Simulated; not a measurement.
# Tl3Se3As, BLYP: a self-consistent calculation at fixed positions

Program: an electronic-structure code (development build), plane waves with its own PAW datasets. The cell is strained, with displaced atoms. It was generated, and needn't be a real material.

## Input

Lengths are in Å, energies in eV and positions fractional. Keys for the starting density, mixing and convergence are left out.

```yaml
crystal:
  lattice:
    - [5.021372, 2.821202, 2.605229]
    - [-4.91006, 3.03503, 2.11528]
    - [0.240837, -5.800562, 2.293165]
  atoms:
    - { symbol: Tl, position: [0.229629, 0.198054, 0.609468] }
    - { symbol: Tl, position: [0.582307, 0.204668, 0.205203] }
    - { symbol: Tl, position: [0.188461, 0.585074, 0.193687] }
    - { symbol: Se, position: [0.67093, 0.66406, 0.047329] }
    - { symbol: Se, position: [0.029117, 0.6384, 0.644377] }
    - { symbol: Se, position: [0.651957, 0.043627, 0.665731] }
    - { symbol: As, position: [0.738476, 0.756246, 0.776034] }
kpoints:
  mp_grid: { grid: [3, 4, 4], shift: [0.5, 0.5, 0.0] }
magnetization:
  spin_polarized: false
scf:
  occupations: { method: fermi_dirac }
  lower_state_search: "off"
hamiltonian:
  pseudopotentials: { kind: paw }
  xc: blyp
basis:
  ecutwfc: 420
```

## Result

- Free energy: -55722.9919 eV per cell, -7960.4274 eV per atom (its zero depends on the PAW datasets)
- Energy extrapolated to zero smearing: -55722.9432 eV per cell
- Valence electrons: 102
- k-points at the start of the run: 24
- Spin: not polarised

Electrons near each atom are the smooth valence density's integral over a sphere (radii in Å: Tl 1.40, Se 1.40, As 1.40). The spheres may overlap, only waves up to 11 Å⁻¹ are summed, and the values aren't ionic charges.

| Atom | Electrons |
|---|---|
| Tl 1 | 11.20 |
| Tl 2 | 11.20 |
| Tl 3 | 11.18 |
| Se 4 | 15.28 |
| Se 5 | 14.99 |
| Se 6 | 15.05 |
| As 7 | 14.57 |

Long-wave Fourier components of the smooth valence density, as the integral over the cell of the density times exp(-iG·r), in electrons:

| h k l | d, Å | Re | Im |
|---|---|---|---|
| 1 0 0 | 5.651 | -5.79 | 19.4 |
| 0 0 1 | 5.404 | -1.79 | 18.7 |
| 0 1 0 | 5.265 | -4.88 | 17.3 |
| 0 1 -1 | 5.111 | -0.11 | 0.75 |
| 1 -1 0 | 4.944 | -0.41 | -2.12 |
| 1 0 -1 | 4.918 | 1.39 | 4.80 |
| 1 -1 1 | 3.853 | 12.2 | 11.3 |
| 1 1 -1 | 3.731 | 7.90 | 10.8 |
| 1 -1 -1 | 3.471 | 15.2 | -6.41 |
| 1 0 1 | 3.337 | -22.9 | 20.8 |
| 1 1 0 | 3.264 | -29.8 | 21.9 |
| 0 1 1 | 3.126 | -20.1 | 22.7 |
| 2 -1 0 | 3.038 | -8.97 | 5.00 |
| 0 1 -2 | 3.029 | -5.09 | -2.15 |

This state isn't known to be the ground state.
